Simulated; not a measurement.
# S2La2SnLiPd2, a composed functional: a self-consistent calculation at fixed positions

Program: an electronic-structure code (development build), plane waves with its own PAW datasets. The cell is a stack of two films. It was generated, and needn't be a real material.

## Input

Lengths are in Å, energies in eV and positions fractional. Keys for the starting density, mixing and convergence are left out.

```yaml
crystal:
  lattice:
    - [4.29846, -0.005459, 0.000864]
    - [2.144502, 3.728802, 0.002443]
    - [0.00218, 0.005863, 10.819775]
  atoms:
    - { symbol: S, position: [0.984134, 0.158979, 0.224263] }
    - { symbol: S, position: [0.318052, 0.488862, 0.514143] }
    - { symbol: La, position: [0.321561, 0.48289, 0.071778] }
    - { symbol: La, position: [0.643489, 0.809023, 0.36803] }
    - { symbol: Sn, position: [0.256046, 0.459009, 0.733344] }
    - { symbol: Li, position: [0.930205, 0.134692, 0.914913] }
    - { symbol: Pd, position: [0.584678, 0.824817, 0.823202] }
    - { symbol: Pd, position: [0.918205, 0.15348, 0.644272] }
kpoints:
  mp_grid: { grid: [5, 5, 2], shift: [0.0, 0.0, 0.5] }
magnetization:
  spin_polarized: false
scf:
  occupations: { method: fermi_dirac }
  lower_state_search: "off"
hamiltonian:
  pseudopotentials: { kind: paw }
  xc: { exchange: { slater: 0.34, rpw86: 0.66 }, correlation: pbe }
basis:
  ecutwfc: 420
```

## Result

- Free energy: -34284.0653 eV per cell, -4285.5082 eV per atom (its zero depends on the PAW datasets)
- Energy extrapolated to zero smearing: -34283.9849 eV per cell
- Valence electrons: 87
- k-points at the start of the run: 25
- Spin: not polarised

Electrons near each atom are the smooth valence density's integral over a sphere (radii in Å: S 1.32, La 1.40, Sn 1.40, Li 1.40, Pd 1.40). The spheres may overlap, only waves up to 11 Å⁻¹ are summed, and the values aren't ionic charges.

| Atom | Electrons |
|---|---|
| S 1 | 5.39 |
| S 2 | 5.44 |
| La 3 | 8.19 |
| La 4 | 8.21 |
| Sn 5 | 12.55 |
| Li 6 | 2.91 |
| Pd 7 | 17.34 |
| Pd 8 | 17.30 |

Long-wave Fourier components of the smooth valence density, as its integral over the cell times exp(-iG·r), in electrons:

| h k l | d, Å | Re | Im |
|---|---|---|---|
| 0 0 1 | 10.820 | -4.35 | 27.1 |
| 0 0 2 | 5.410 | -19.1 | -3.56 |
| 0 1 0 | 3.732 | 0.93 | -1.76 |
| 1 0 0 | 3.729 | -2.05 | 1.34 |
| 1 1 0 | 3.721 | 0.61 | -0.65 |
| 0 0 3 | 3.607 | 2.26 | -8.31 |
| 0 1 1 | 3.529 | -0.35 | 8.62 |
| 0 1 -1 | 3.526 | -3.65 | 5.08 |
| 1 0 -1 | 3.526 | -7.62 | -2.36 |
| 1 0 1 | 3.525 | -9.08 | -3.63 |
| 1 1 1 | 3.519 | -6.01 | -0.24 |
| 1 1 -1 | 3.518 | -6.76 | 1.27 |
| 0 1 2 | 3.073 | -25.3 | 3.99 |
| 1 0 -2 | 3.071 | 8.14 | 16.6 |

This state isn't known to be the ground state.
